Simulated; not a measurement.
# Cu4S8Y4, a composed functional: a self-consistent calculation at fixed positions

Program: an electronic-structure code (development build), plane waves with its own PAW datasets. The cell is a crystal's, with a point defect. It was generated, and needn't be a real material.

## Input

Lengths are in Å, energies in eV and positions fractional. Keys for the starting density, mixing and convergence are left out.

```yaml
crystal:
  lattice:
    - [12.678607, 0.043461, -0.084233]
    - [0.012862, 3.899943, -0.049432]
    - [-0.039389, -0.078109, 6.195728]
  atoms:
    - { symbol: Cu, position: [0.434777, 0.287761, 0.398017] }
    - { symbol: S, position: [0.04572, 0.734322, 0.868027] }
    - { symbol: Cu, position: [0.960208, 0.198816, 0.138789] }
    - { symbol: Cu, position: [0.560794, 0.736727, 0.629345] }
    - { symbol: S, position: [0.461798, 0.325671, 0.694741] }
    - { symbol: Cu, position: [0.037185, 0.781996, 0.311309] }
    - { symbol: S, position: [0.967818, 0.23394, 0.737567] }
    - { symbol: S, position: [0.539631, 0.755762, 0.203157] }
    - { symbol: "Y", position: [0.135587, 0.25909, 0.500014] }
    - { symbol: "Y", position: [0.354487, 0.801732, 0.984774] }
    - { symbol: "Y", position: [0.632144, 0.214223, 0.954855] }
    - { symbol: "Y", position: [0.859088, 0.741805, 0.544779] }
    - { symbol: S, position: [0.283934, 0.256482, 0.216699] }
    - { symbol: S, position: [0.191206, 0.765842, 0.752226] }
    - { symbol: S, position: [0.803435, 0.212678, 0.261855] }
    - { symbol: S, position: [0.701044, 0.754113, 0.761293] }
kpoints:
  mp_grid: { grid: [2, 5, 3], shift: [0.0, 0.0, 0.0] }
magnetization:
  spin_polarized: false
scf:
  occupations: { method: fermi_dirac }
  lower_state_search: "off"
hamiltonian:
  pseudopotentials: { kind: paw }
  xc: { exchange: r2scan, correlation: pbe }
basis:
  ecutwfc: 500
```

## Result

- Free energy: -49219.5932 eV per cell, -3076.2246 eV per atom (its zero depends on the PAW datasets)
- Energy extrapolated to zero smearing: -49219.5565 eV per cell
- Valence electrons: 168
- k-points at the start of the run: 16
- Spin: not polarised

Electrons near each atom are the smooth valence density's integral over a sphere (radii in Å: Cu 1.40, S 1.32, Y 1.40). The spheres may overlap, only waves up to 11 Å⁻¹ are summed, and the values aren't ionic charges.

| Atom | Electrons |
|---|---|
| Cu 1 | 19.18 |
| S 2 | 5.65 |
| Cu 3 | 18.79 |
| Cu 4 | 19.23 |
| S 5 | 6.12 |
| Cu 6 | 18.82 |
| S 7 | 5.72 |
| S 8 | 5.48 |
| Y 9 | 9.12 |
| Y 10 | 8.97 |
| Y 11 | 9.07 |
| Y 12 | 9.03 |
| S 13 | 5.66 |
| S 14 | 5.84 |
| S 15 | 5.54 |
| S 16 | 6.10 |

Long-wave Fourier components of the smooth valence density, as its integral over the cell times exp(-iG·r), in electrons:

| h k l | d, Å | Re | Im |
|---|---|---|---|
| 1 0 0 | 12.678 | 2.93 | -0.96 |
| 2 0 0 | 6.339 | 51.6 | -1.08 |
| 0 0 1 | 6.194 | -18.0 | -13.6 |
| 1 0 -1 | 5.594 | 19.6 | 27.3 |
| 1 0 1 | 5.537 | -0.71 | -20.3 |
| 2 0 -1 | 4.459 | -32.8 | 20.5 |
| 2 0 1 | 4.402 | 7.00 | -13.4 |
| 3 0 0 | 4.226 | 10.9 | 0.76 |
| 0 1 0 | 3.899 | 5.77 | 1.03 |
| 1 1 0 | 3.733 | 6.35 | 1.77 |
| 1 -1 0 | 3.720 | 17.2 | 2.78 |
| 3 0 -1 | 3.512 | 50.4 | 30.7 |
| 3 0 1 | 3.470 | 17.2 | -1.37 |
| 0 1 -1 | 3.338 | 33.1 | -2.71 |

This state isn't known to be the ground state.
